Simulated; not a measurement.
# Cs2Sm2MnSe6, r2SCAN: a self-consistent calculation at fixed positions

Program: an electronic-structure code (development build), plane waves with its own PAW datasets. The cell is a crystal's, with a point defect. It was generated, and needn't be a real material.

## Input

Lengths are in Å, energies in eV and positions fractional. Keys for the starting density, mixing and convergence are left out.

```yaml
crystal:
  lattice:
    - [4.271077, 0.017037, 0.044063]
    - [2.104128, -7.862434, 0.07746]
    - [-0.116038, 0.079171, -11.299615]
  atoms:
    - { symbol: Cs, position: [0.754336, 0.512522, 0.746624] }
    - { symbol: Cs, position: [0.252657, 0.477508, 0.250812] }
    - { symbol: Sm, position: [0.013636, 0.999169, 0.999661] }
    - { symbol: Sm, position: [0.002453, 0.997632, 0.496014] }
    - { symbol: Mn, position: [0.540292, 0.924293, 0.253993] }
    - { symbol: Se, position: [0.388492, 0.245407, 0.945111] }
    - { symbol: Se, position: [0.62958, 0.760007, 0.445143] }
    - { symbol: Se, position: [0.610295, 0.76923, 0.057604] }
    - { symbol: Se, position: [0.372296, 0.240782, 0.555385] }
    - { symbol: Se, position: [0.064858, 0.897325, 0.753253] }
    - { symbol: Se, position: [0.963997, 0.100887, 0.245084] }
kpoints:
  mp_grid: { grid: [4, 3, 2], shift: [0.0, 0.0, 0.5] }
magnetization:
  spin_polarized: false
scf:
  occupations: { method: fermi_dirac }
  lower_state_search: standard
hamiltonian:
  pseudopotentials: { kind: paw }
  xc: r2scan
basis:
  ecutwfc: 500
```

## Result

- Free energy: -64663.5883 eV per cell, -5878.5080 eV per atom (its zero depends on the PAW datasets)
- Energy extrapolated to zero smearing: -64663.3127 eV per cell
- Valence electrons: 161
- k-points at the start of the run: 12
- Spin: not polarised

Electrons near each atom are the smooth valence density's integral over a sphere (radii in Å: Cs 1.40, Sm 1.40, Mn 1.40, Se 1.40). The spheres may overlap, only waves up to 11 Å⁻¹ are summed, and the values aren't ionic charges.

| Atom | Electrons |
|---|---|
| Cs 1 | 6.69 |
| Cs 2 | 6.69 |
| Sm 3 | 13.60 |
| Sm 4 | 13.58 |
| Mn 5 | 14.21 |
| Se 6 | 14.93 |
| Se 7 | 15.05 |
| Se 8 | 15.06 |
| Se 9 | 14.95 |
| Se 10 | 14.89 |
| Se 11 | 15.10 |

Long-wave Fourier components of the smooth valence density, as its integral over the cell times exp(-iG·r), in electrons:

| h k l | d, Å | Re | Im |
|---|---|---|---|
| 0 0 1 | 11.297 | 0.15 | -14.9 |
| 0 1 0 | 7.870 | 54.4 | 6.13 |
| 0 1 -1 | 6.501 | -6.49 | 12.4 |
| 0 1 1 | 6.415 | 8.21 | -13.5 |
| 0 0 2 | 5.649 | 15.2 | 0.44 |
| 0 1 -2 | 4.620 | 5.06 | -6.16 |
| 0 1 2 | 4.558 | 3.20 | -5.44 |
| 1 0 0 | 4.130 | -3.03 | -0.40 |
| 1 1 0 | 4.113 | -4.39 | -4.61 |
| 0 2 0 | 3.935 | -5.66 | 13.2 |
| 1 0 -1 | 3.899 | -14.4 | -11.9 |
| 1 1 -1 | 3.894 | 15.9 | -12.6 |
| 1 0 1 | 3.859 | 12.6 | 9.58 |
| 1 1 1 | 3.836 | -10.8 | 12.2 |

This state isn't known to be the ground state.
